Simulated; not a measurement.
# O6Ti2Co2, r2SCAN +U: a self-consistent calculation at fixed positions

Program: an electronic-structure code (development build), plane waves with its own PAW datasets. The cell matches entry 1535275 of the Crystallography Open Database, at 0.982 times its volume per atom.

## Input

Lengths are in Å, energies in eV and positions fractional. Keys for the starting density, mixing and convergence are left out.

```yaml
crystal:
  lattice:
    - [2.311859, -4.45717, 0.0]
    - [0.0, 2.828142, -4.148812]
    - [3.140695, 4.45717, 0.0]
  atoms:
    - { symbol: O, position: [0.49, 0.72, 0.64], spin: 0.0 }
    - { symbol: O, position: [0.28, 0.13, 0.64], spin: 0.0 }
    - { symbol: O, position: [0.87, 0.51, 0.64], spin: 0.0 }
    - { symbol: O, position: [0.51, 0.28, 0.36], spin: 0.0 }
    - { symbol: O, position: [0.72, 0.87, 0.36], spin: 0.0 }
    - { symbol: O, position: [0.13, 0.49, 0.36], spin: 0.0 }
    - { symbol: Ti, position: [0.151, 0.849, 0.453], spin: 1.0 }
    - { symbol: Ti, position: [0.849, 0.151, 0.547], spin: 1.0 }
    - { symbol: Co, position: [0.35, 0.65, 0.05], spin: 3.0 }
    - { symbol: Co, position: [0.65, 0.35, 0.95], spin: 3.0 }
kpoints:
  mp_grid: { grid: [4, 4, 4], shift: [0.0, 0.0, 0.5] }
magnetization:
  spin_polarized: true
scf:
  occupations: { method: cold, width: 0.0291 }
hamiltonian:
  pseudopotentials: { kind: paw }
  xc: r2scan
  hubbard:
    projectors: all-electron-ortho-atomic
    sites:
      - { species: Co, l: d, u: 4.73, j: 0.77 }
      - { species: Ti, l: d, u: 3.22, j: 0.83 }
    double_counting: amf
basis:
  ecutwfc: 500
```

## Result

- Free energy: -18685.3636 eV per cell, -1868.5364 eV per atom (its zero depends on the PAW datasets)
- Energy extrapolated to zero smearing: -18685.3636 eV per cell
- Valence electrons: 94
- k-points at the start of the run: 32 (the crystal's symmetry wasn't imposed)
- Spin: collinear
- Total spin moment of the cell: about 2.0 μB

Electrons near each atom are the smooth valence density's integral over a sphere (radii in Å: O 0.95, Ti 1.40, Co 1.39). The spheres may overlap, only waves up to 11 Å⁻¹ are summed, and the values aren't ionic charges. The spin moments are the program's own, from other spheres that don't overlap.

| Atom | Electrons | Spin moment, μB |
|---|---|---|
| O 1 | 5.83 | 0.02 |
| O 2 | 5.83 | 0.01 |
| O 3 | 5.83 | 0.04 |
| O 4 | 5.83 | 0.02 |
| O 5 | 5.83 | 0.01 |
| O 6 | 5.83 | 0.04 |
| Ti 7 | 12.70 | 0.02 |
| Ti 8 | 12.70 | 0.02 |
| Co 9 | 16.16 | 0.85 |
| Co 10 | 16.16 | 0.85 |

Long-wave Fourier components of the smooth valence density, as its integral over the cell times exp(-iG·r), in electrons:

| h k l | d, Å | Re | Im |
|---|---|---|---|
| 0 0 1 | 4.618 | -10.8 | 0.00 |
| 1 0 0 | 4.149 | -11.6 | 0.00 |
| 0 1 0 | 4.149 | -11.6 | 0.00 |
| 1 -1 -1 | 4.149 | -11.6 | 0.00 |
| 1 0 -1 | 3.683 | -13.1 | 0.00 |
| 0 1 1 | 3.683 | -13.1 | 0.00 |
| 1 -1 0 | 3.683 | -13.1 | 0.00 |
| 1 0 1 | 2.709 | -24.8 | 0.00 |
| 0 1 -1 | 2.709 | -24.8 | 0.00 |
| 1 -1 -2 | 2.709 | -24.9 | 0.00 |
| 1 1 0 | 2.510 | 24.3 | 0.00 |
| 2 -1 -1 | 2.510 | 24.3 | 0.00 |
| 1 -2 -1 | 2.510 | 24.4 | 0.00 |
| 1 0 -2 | 2.337 | 3.46 | 0.00 |

This state isn't known to be the ground state.
